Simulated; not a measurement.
# Ca2Pd6O8, PBE: a self-consistent calculation at fixed positions

Program: an electronic-structure code (development build), plane waves with its own PAW datasets. The cell matches entry 1008075 of the Crystallography Open Database, at 1.026 times its volume per atom.

## Input

Lengths are in Å, energies in eV and positions fractional. Keys for the starting density, mixing and convergence are left out.

```yaml
crystal:
  lattice:
    - [5.795692, 0.0, 0.0]
    - [0.0, 5.795692, 0.0]
    - [0.0, 0.0, 5.795692]
  atoms:
    - { symbol: Ca, position: [0.0, 0.0, 0.0] }
    - { symbol: Ca, position: [0.5, 0.5, 0.5] }
    - { symbol: Pd, position: [0.25, 0.0, 0.5] }
    - { symbol: Pd, position: [0.5, 0.75, 0.0] }
    - { symbol: Pd, position: [0.75, 0.0, 0.5] }
    - { symbol: Pd, position: [0.5, 0.25, 0.0] }
    - { symbol: Pd, position: [0.0, 0.5, 0.75] }
    - { symbol: Pd, position: [0.0, 0.5, 0.25] }
    - { symbol: O, position: [0.25, 0.25, 0.25] }
    - { symbol: O, position: [0.25, 0.75, 0.75] }
    - { symbol: O, position: [0.75, 0.75, 0.25] }
    - { symbol: O, position: [0.75, 0.25, 0.75] }
    - { symbol: O, position: [0.75, 0.75, 0.75] }
    - { symbol: O, position: [0.75, 0.25, 0.25] }
    - { symbol: O, position: [0.25, 0.25, 0.75] }
    - { symbol: O, position: [0.25, 0.75, 0.25] }
kpoints:
  mp_grid: { grid: [3, 3, 3], shift: [0.5, 0.5, 0.5] }
magnetization:
  spin_polarized: false
scf:
  occupations: { method: fermi_dirac }
  lower_state_search: "off"
hamiltonian:
  pseudopotentials: { kind: paw }
  xc: pbe
basis:
  ecutwfc: 420
```

## Result

- Free energy: -50009.1885 eV per cell, -3125.5743 eV per atom (its zero depends on the PAW datasets)
- Energy extrapolated to zero smearing: -50009.1314 eV per cell
- Valence electrons: 176
- k-points at the start of the run: 4
- Spin: not polarised

Electrons near each atom are the smooth valence density's integral over a sphere (radii in Å: Ca 1.40, Pd 1.40, O 0.95). The spheres may overlap, only waves up to 11 Å⁻¹ are summed, and the values aren't ionic charges.

| Atom | Electrons |
|---|---|
| Ca 1 | 8.51 |
| Ca 2 | 8.51 |
| Pd 3 | 17.52 |
| Pd 4 | 17.52 |
| Pd 5 | 17.52 |
| Pd 6 | 17.52 |
| Pd 7 | 17.52 |
| Pd 8 | 17.52 |
| O 9 | 5.66 |
| O 10 | 5.66 |
| O 11 | 5.66 |
| O 12 | 5.66 |
| O 13 | 5.66 |
| O 14 | 5.66 |
| O 15 | 5.66 |
| O 16 | 5.66 |

Long-wave Fourier components of the smooth valence density, as its integral over the cell times exp(-iG·r), in electrons:

| h k l | d, Å | Re | Im |
|---|---|---|---|
| 0 1 1 | 4.098 | -14.0 | 0.00 |
| 0 1 -1 | 4.098 | -14.0 | 0.00 |
| 1 0 1 | 4.098 | -14.0 | 0.00 |
| 1 0 -1 | 4.098 | -14.0 | 0.00 |
| 1 1 0 | 4.098 | -14.0 | 0.00 |
| 1 -1 0 | 4.098 | -14.0 | 0.00 |
| 0 0 2 | 2.898 | -0.74 | 0.00 |
| 0 2 0 | 2.898 | -0.74 | 0.00 |
| 2 0 0 | 2.898 | -0.74 | 0.00 |
| 0 1 2 | 2.592 | 40.7 | 0.00 |
| 0 1 -2 | 2.592 | 40.7 | 0.00 |
| 0 2 1 | 2.592 | -40.7 | 0.00 |
| 0 2 -1 | 2.592 | -40.7 | 0.00 |
| 1 0 2 | 2.592 | -40.7 | 0.00 |

This state isn't known to be the ground state.
